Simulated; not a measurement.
# NaBr, HSE06 with spin-orbit coupling: a self-consistent calculation at fixed positions

Program: an electronic-structure code (development build), plane waves with its own PAW datasets. The cell is strained, with displaced atoms. It was generated, and needn't be a real material.

## Input

Lengths are in Å, energies in eV and positions fractional. Keys for the starting density, mixing and convergence are left out.

```yaml
crystal:
  lattice:
    - [-0.002212, 3.009394, 3.027226]
    - [3.016769, 0.000529, 3.024485]
    - [3.014453, 3.004337, 0.002845]
  atoms:
    - { symbol: Na, position: [0.023741, 0.018486, 0.983752] }
    - { symbol: Br, position: [0.484253, 0.480925, 0.500018] }
kpoints:
  mp_grid: { grid: [3, 3, 3], shift: [0, 0, 0] }
magnetization:
  noncollinear: true
  spin_orbit: true
scf:
  occupations: { method: fermi_dirac, width: 0.0989 }
hamiltonian:
  pseudopotentials: { kind: paw_fr }
  xc: hse06
basis:
  ecutwfc: 420
```

## Result

The hybrid ran on the mesh above. Its free energy and density were then corrected to a 5×5×5 mesh, by adding the change that a PBE run showed between the two meshes.

- Free energy: -4274.1973 eV per cell, -2137.0986 eV per atom (its zero depends on the PAW datasets)
- Valence electrons: 16
- k-points at the start of the run: 14
- Spin: spinor wavefunctions, with every site's spin moment under 0.01 μB

Electrons near each atom are the smooth valence density's integral over a sphere (radii in Å: Na 1.40, Br 1.40). The spheres may overlap, only waves up to 11 Å⁻¹ are summed, and the values aren't ionic charges.

| Atom | Electrons |
|---|---|
| Na 1 | 8.21 |
| Br 2 | 6.14 |

Long-wave Fourier components of the smooth valence density, as the integral over the cell of the density times exp(-iG·r), in electrons:

| h k l | d, Å | Re | Im |
|---|---|---|---|
| 1 0 0 | 3.486 | 3.24 | -1.42 |
| 1 1 1 | 3.483 | 3.31 | -1.97 |
| 0 1 0 | 3.482 | 3.29 | -1.27 |
| 0 0 1 | 3.478 | 3.27 | 0.72 |
| 1 1 0 | 3.024 | 9.30 | -1.11 |
| 0 1 1 | 3.017 | 9.57 | 0.26 |
| 1 0 1 | 3.007 | 9.53 | -0.03 |
| 1 2 1 | 2.136 | 6.35 | -1.20 |
| 1 0 -1 | 2.136 | 6.44 | -1.29 |
| 2 1 1 | 2.134 | 6.30 | -1.40 |
| 1 -1 0 | 2.131 | 6.61 | -0.21 |
| 0 1 -1 | 2.130 | 6.46 | -1.09 |
| 1 1 2 | 2.128 | 6.56 | -0.12 |
| 2 1 0 | 1.823 | 4.21 | -2.10 |

This state isn't known to be the ground state.
